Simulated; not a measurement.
# Sr2Re2F8, LDA: a self-consistent calculation at fixed positions

Program: an electronic-structure code (development build), plane waves with its own PAW datasets. The cell is a known structure type with other elements put in, then strained and with its atoms displaced. It was generated, and needn't be a real material.

## Input

Lengths are in Å, energies in eV and positions fractional. Keys for the starting density, mixing and convergence are left out.

```yaml
crystal:
  lattice:
    - [-0.013367, 5.622526, 0.018374]
    - [5.605379, -0.013367, -0.0092]
    - [2.806258, 2.784103, -6.294116]
  atoms:
    - { symbol: Sr, position: [0.860108, 0.606271, 0.760232] }
    - { symbol: Sr, position: [0.132068, 0.361541, 0.249619] }
    - { symbol: Re, position: [0.373599, 0.136076, 0.74352] }
    - { symbol: Re, position: [0.613427, 0.872687, 0.253881] }
    - { symbol: F, position: [0.170399, 0.279577, 0.898921] }
    - { symbol: F, position: [0.768682, 0.924274, 0.408028] }
    - { symbol: F, position: [0.444228, 0.822742, 0.902188] }
    - { symbol: F, position: [0.307461, 0.665363, 0.41434] }
    - { symbol: F, position: [0.830045, 0.722921, 0.098317] }
    - { symbol: F, position: [0.22447, 0.074027, 0.585216] }
    - { symbol: F, position: [0.575678, 0.188806, 0.090945] }
    - { symbol: F, position: [0.682538, 0.344379, 0.593751] }
kpoints:
  mp_grid: { grid: [4, 4, 3], shift: [0.5, 0.0, 0.5] }
magnetization:
  spin_polarized: false
scf:
  occupations: { method: fermi_dirac }
  lower_state_search: "off"
hamiltonian:
  pseudopotentials: { kind: paw }
  xc: lda
basis:
  ecutwfc: 420
```

## Result

- Free energy: -34445.4489 eV per cell, -2870.4541 eV per atom (its zero depends on the PAW datasets)
- Energy extrapolated to zero smearing: -34445.3279 eV per cell
- Valence electrons: 106
- k-points at the start of the run: 24
- Spin: not polarised

Electrons near each atom are the smooth valence density's integral over a sphere (radii in Å: Sr 1.40, Re 1.40, F 0.96). The spheres may overlap, only waves up to 11 Å⁻¹ are summed, and the values aren't ionic charges.

| Atom | Electrons |
|---|---|
| Sr 1 | 7.96 |
| Sr 2 | 7.95 |
| Re 3 | 15.32 |
| Re 4 | 15.38 |
| F 5 | 6.86 |
| F 6 | 6.82 |
| F 7 | 6.77 |
| F 8 | 6.82 |
| F 9 | 6.80 |
| F 10 | 6.80 |
| F 11 | 6.82 |
| F 12 | 6.82 |

Long-wave Fourier components of the smooth valence density, as its integral over the cell times exp(-iG·r), in electrons:

| h k l | d, Å | Re | Im |
|---|---|---|---|
| 0 0 1 | 6.299 | -1.01 | 0.36 |
| 1 0 0 | 5.147 | -16.7 | 0.10 |
| 0 1 1 | 5.127 | 15.0 | -1.77 |
| 1 0 1 | 5.122 | 14.1 | 1.49 |
| 0 1 0 | 5.115 | 13.4 | -1.33 |
| 1 -1 0 | 3.979 | 1.24 | -0.10 |
| 1 1 1 | 3.960 | -0.20 | 0.18 |
| 1 0 -1 | 3.375 | -14.7 | 1.56 |
| 1 -1 -1 | 3.374 | -29.9 | -0.41 |
| 0 1 2 | 3.366 | -15.6 | 1.45 |
| 1 1 0 | 3.356 | -31.7 | -1.55 |
| 0 1 -1 | 3.355 | -16.8 | 1.29 |
| 1 0 2 | 3.354 | 14.8 | 0.39 |
| 1 -1 1 | 3.353 | 30.0 | 0.73 |

This state isn't known to be the ground state.
